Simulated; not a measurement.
# PbNiF6, a composed functional: a self-consistent calculation at fixed positions

Program: an electronic-structure code (development build), plane waves with its own PAW datasets. The cell is strained, with displaced atoms. It was generated, and needn't be a real material.

## Input

Lengths are in Å, energies in eV and positions fractional. Keys for the starting density, mixing and convergence are left out.

```yaml
crystal:
  lattice:
    - [2.725874, 4.654855, 0.007459]
    - [-2.429805, 4.483919, 0.083893]
    - [-0.167153, -2.999013, 4.468825]
  atoms:
    - { symbol: Pb, position: [0.51556, 0.505525, 0.500783] }
    - { symbol: Ni, position: [0.991642, 0.018012, 0.009864] }
    - { symbol: F, position: [0.239201, 0.606145, 0.776367] }
    - { symbol: F, position: [0.925891, 0.242304, 0.728122] }
    - { symbol: F, position: [0.642916, 0.921195, 0.776649] }
    - { symbol: F, position: [0.74226, 0.417844, 0.251495] }
    - { symbol: F, position: [0.096637, 0.77389, 0.279044] }
    - { symbol: F, position: [0.362825, 0.083244, 0.2348] }
kpoints:
  mp_grid: { grid: [4, 4, 4], shift: [0.5, 0.0, 0.5] }
magnetization:
  spin_polarized: false
scf:
  occupations: { method: gaussian, width: 0.0587 }
  lower_state_search: "off"
hamiltonian:
  pseudopotentials: { kind: paw }
  xc:
    exchange: { pbe: { weight: 1.0, kappa: 1.204, mu: 0.1534 } }
    correlation: pbe
basis:
  ecutwfc: 420
```

## Result

- Free energy: -22424.5544 eV per cell, -2803.0693 eV per atom (its zero depends on the PAW datasets)
- Energy extrapolated to zero smearing: -22424.5495 eV per cell
- Valence electrons: 74
- k-points at the start of the run: 32
- Spin: not polarised

Electrons near each atom are the smooth valence density's integral over a sphere (radii in Å: Pb 1.40, Ni 1.38, F 0.96). The spheres may overlap, only waves up to 11 Å⁻¹ are summed, and the values aren't ionic charges.

| Atom | Electrons |
|---|---|
| Pb 1 | 12.23 |
| Ni 2 | 17.92 |
| F 3 | 6.63 |
| F 4 | 6.70 |
| F 5 | 6.70 |
| F 6 | 6.72 |
| F 7 | 6.70 |
| F 8 | 6.68 |

Long-wave Fourier components of the smooth valence density, as its integral over the cell times exp(-iG·r), in electrons:

| h k l | d, Å | Re | Im |
|---|---|---|---|
| 0 0 1 | 4.497 | 6.02 | -0.97 |
| 1 0 0 | 4.343 | 8.40 | 1.09 |
| 1 1 -1 | 4.292 | 8.48 | 3.10 |
| 0 1 0 | 4.194 | 7.21 | -0.79 |
| 1 0 -1 | 3.838 | 24.2 | -0.98 |
| 1 1 0 | 3.818 | 26.0 | -2.67 |
| 0 1 -1 | 3.602 | 24.0 | -0.40 |
| 0 1 1 | 2.717 | 19.1 | -1.99 |
| 1 0 1 | 2.701 | 14.3 | -0.01 |
| 2 1 -1 | 2.697 | -0.21 | -0.37 |
| 1 1 -2 | 2.684 | 22.0 | 0.00 |
| 1 -1 0 | 2.573 | 6.96 | 0.99 |
| 1 2 -1 | 2.545 | 6.05 | -1.53 |
| 1 0 -2 | 2.346 | 2.99 | 2.82 |

This state isn't known to be the ground state.
